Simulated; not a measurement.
# I2Li2O4H8, PBE: a self-consistent calculation at fixed positions

Program: an electronic-structure code (development build), plane waves with its own PAW datasets. The cell is disordered. It was generated, and needn't be a real material.

## Input

Lengths are in Å, energies in eV and positions fractional. Keys for the starting density, mixing and convergence are left out.

```yaml
crystal:
  lattice:
    - [6.54652, -0.774751, 0.05583]
    - [-1.381608, 6.086514, 0.109549]
    - [-0.036324, 0.433378, 5.842381]
  atoms:
    - { symbol: I, position: [0.972409, 0.815193, 0.626041] }
    - { symbol: I, position: [0.552486, 0.725012, 0.982139] }
    - { symbol: Li, position: [0.320676, 0.292885, 0.6891] }
    - { symbol: Li, position: [0.088923, 0.488816, 0.278948] }
    - { symbol: O, position: [0.769796, 0.16055, 0.581419] }
    - { symbol: O, position: [0.627337, 0.555114, 0.406312] }
    - { symbol: O, position: [0.468493, 0.029888, 0.36147] }
    - { symbol: O, position: [0.578188, 0.171212, 0.993064] }
    - { symbol: H, position: [0.277949, 0.932946, 0.938035] }
    - { symbol: H, position: [0.256321, 0.249011, 0.102081] }
    - { symbol: H, position: [0.162676, 0.592909, 0.869727] }
    - { symbol: H, position: [0.808799, 0.995674, 0.284216] }
    - { symbol: H, position: [0.986682, 0.224205, 0.947499] }
    - { symbol: H, position: [0.992531, 0.408168, 0.713373] }
    - { symbol: H, position: [0.852346, 0.419318, 0.947323] }
    - { symbol: H, position: [0.703592, 0.353605, 0.228329] }
kpoints:
  mp_grid: { grid: [3, 3, 3], shift: [0.0, 0.0, 0.0] }
magnetization:
  spin_polarized: false
scf:
  occupations: { method: fermi_dirac }
  lower_state_search: "off"
hamiltonian:
  pseudopotentials: { kind: paw }
  xc: pbe
basis:
  ecutwfc: 420
```

## Result

- Free energy: -17805.2076 eV per cell, -1112.8255 eV per atom (its zero depends on the PAW datasets)
- Energy extrapolated to zero smearing: -17805.0297 eV per cell
- Valence electrons: 72
- k-points at the start of the run: 14
- Spin: not polarised

Electrons near each atom are the smooth valence density's integral over a sphere (radii in Å: I 1.40, Li 1.40, O 0.95, H 0.66). The spheres may overlap, only waves up to 11 Å⁻¹ are summed, and the values aren't ionic charges.

| Atom | Electrons |
|---|---|
| I 1 | 14.85 |
| I 2 | 14.80 |
| Li 3 | 2.27 |
| Li 4 | 2.24 |
| O 5 | 5.19 |
| O 6 | 5.27 |
| O 7 | 5.16 |
| O 8 | 5.21 |
| H 9 | 0.42 |
| H 10 | 0.45 |
| H 11 | 0.47 |
| H 12 | 0.38 |
| H 13 | 0.44 |
| H 14 | 0.45 |
| H 15 | 0.44 |
| H 16 | 0.37 |

Long-wave Fourier components of the smooth valence density, as its integral over the cell times exp(-iG·r), in electrons:

| h k l | d, Å | Re | Im |
|---|---|---|---|
| 1 0 0 | 6.211 | -9.68 | 15.0 |
| 0 1 0 | 5.857 | 5.50 | 13.8 |
| 0 0 1 | 5.832 | -1.28 | 7.55 |
| 1 -1 0 | 5.223 | 3.77 | -1.82 |
| 0 1 1 | 4.343 | -10.7 | 6.28 |
| 1 0 1 | 4.307 | -19.9 | 10.0 |
| 1 0 -1 | 4.199 | -16.9 | -14.6 |
| 1 -1 -1 | 4.018 | -4.80 | 9.27 |
| 0 1 -1 | 3.951 | 1.43 | -1.55 |
| 1 -1 1 | 3.775 | 1.21 | 20.6 |
| 1 1 0 | 3.689 | -0.98 | 3.05 |
| 1 1 1 | 3.228 | -14.5 | -7.47 |
| 2 -1 0 | 3.228 | 0.19 | -9.75 |
| 2 0 0 | 3.106 | 18.5 | -7.89 |

This state isn't known to be the ground state.
